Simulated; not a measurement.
# Ag6Se4Rb2, PBEsol with spin-orbit coupling: a self-consistent calculation at fixed positions

Program: an electronic-structure code (development build), plane waves with its own PAW datasets. The cell is strained, with displaced atoms. It was generated, and needn't be a real material.

## Input

Lengths are in Å, energies in eV and positions fractional. Keys for the starting density, mixing and convergence are left out.

```yaml
crystal:
  lattice:
    - [-0.049104, 4.180666, 0.089094]
    - [8.270372, -2.183115, 0.027051]
    - [3.485361, -0.203623, -7.915856]
  atoms:
    - { symbol: Ag, position: [0.049664, 0.097889, 0.619432] }
    - { symbol: Ag, position: [0.957036, 0.880216, 0.390943] }
    - { symbol: Se, position: [0.539055, 0.01539, 0.818548] }
    - { symbol: Se, position: [0.490494, 0.981989, 0.202151] }
    - { symbol: Ag, position: [0.597927, 0.182044, 0.350709] }
    - { symbol: Ag, position: [0.383013, 0.804196, 0.644664] }
    - { symbol: Ag, position: [0.669969, 0.379865, 0.561504] }
    - { symbol: Ag, position: [0.258545, 0.616219, 0.433397] }
    - { symbol: Se, position: [0.232489, 0.406128, 0.29138] }
    - { symbol: Se, position: [0.806666, 0.588318, 0.703926] }
    - { symbol: Rb, position: [0.11392, 0.28793, 0.923591] }
    - { symbol: Rb, position: [0.839785, 0.690916, 0.06124] }
kpoints:
  mp_grid: { grid: [5, 3, 3], shift: [0.5, 0.0, 0.5] }
magnetization:
  noncollinear: true
  spin_orbit: true
scf:
  occupations: { method: methfessel_paxton, width: 0.16 }
hamiltonian:
  pseudopotentials: { kind: paw_fr }
  xc: pbesol
basis:
  ecutwfc: 420
```

## Result

- Free energy: -73283.8999 eV per cell, -6106.9917 eV per atom (its zero depends on the PAW datasets)
- Energy extrapolated to zero smearing: -73283.9000 eV per cell
- Valence electrons: 196
- k-points at the start of the run: 23
- Spin: spinor wavefunctions, with every site's spin moment under 0.01 μB

Electrons near each atom are the smooth valence density's integral over a sphere (radii in Å: Ag 1.40, Se 1.40, Rb 1.40). The spheres may overlap, only waves up to 11 Å⁻¹ are summed, and the values aren't ionic charges.

| Atom | Electrons |
|---|---|
| Ag 1 | 18.06 |
| Ag 2 | 18.14 |
| Se 3 | 15.00 |
| Se 4 | 15.08 |
| Ag 5 | 18.12 |
| Ag 6 | 18.09 |
| Ag 7 | 18.10 |
| Ag 8 | 18.11 |
| Se 9 | 15.04 |
| Se 10 | 15.09 |
| Rb 11 | 7.50 |
| Rb 12 | 7.49 |

Long-wave Fourier components of the smooth valence density, as its integral over the cell times exp(-iG·r), in electrons:

| h k l | d, Å | Re | Im |
|---|---|---|---|
| 0 0 1 | 7.941 | -64.2 | -0.10 |
| 0 1 0 | 7.575 | 14.6 | 1.63 |
| 0 1 1 | 7.042 | 0.04 | -2.03 |
| 0 1 -1 | 4.642 | 16.6 | -2.40 |
| 0 1 2 | 4.279 | -7.48 | 4.71 |
| 0 2 1 | 4.106 | 19.5 | -1.11 |
| 1 -1 0 | 4.031 | -22.7 | -3.87 |
| 1 0 0 | 4.022 | -14.6 | -1.16 |
| 0 0 2 | 3.970 | -16.8 | 2.68 |
| 1 -1 -1 | 3.827 | -7.74 | 5.57 |
| 0 2 0 | 3.788 | 13.4 | -1.36 |
| 1 0 1 | 3.685 | -18.0 | 8.41 |
| 0 2 2 | 3.521 | -23.7 | 0.25 |
| 1 0 -1 | 3.499 | 9.31 | 0.85 |

This state isn't known to be the ground state.
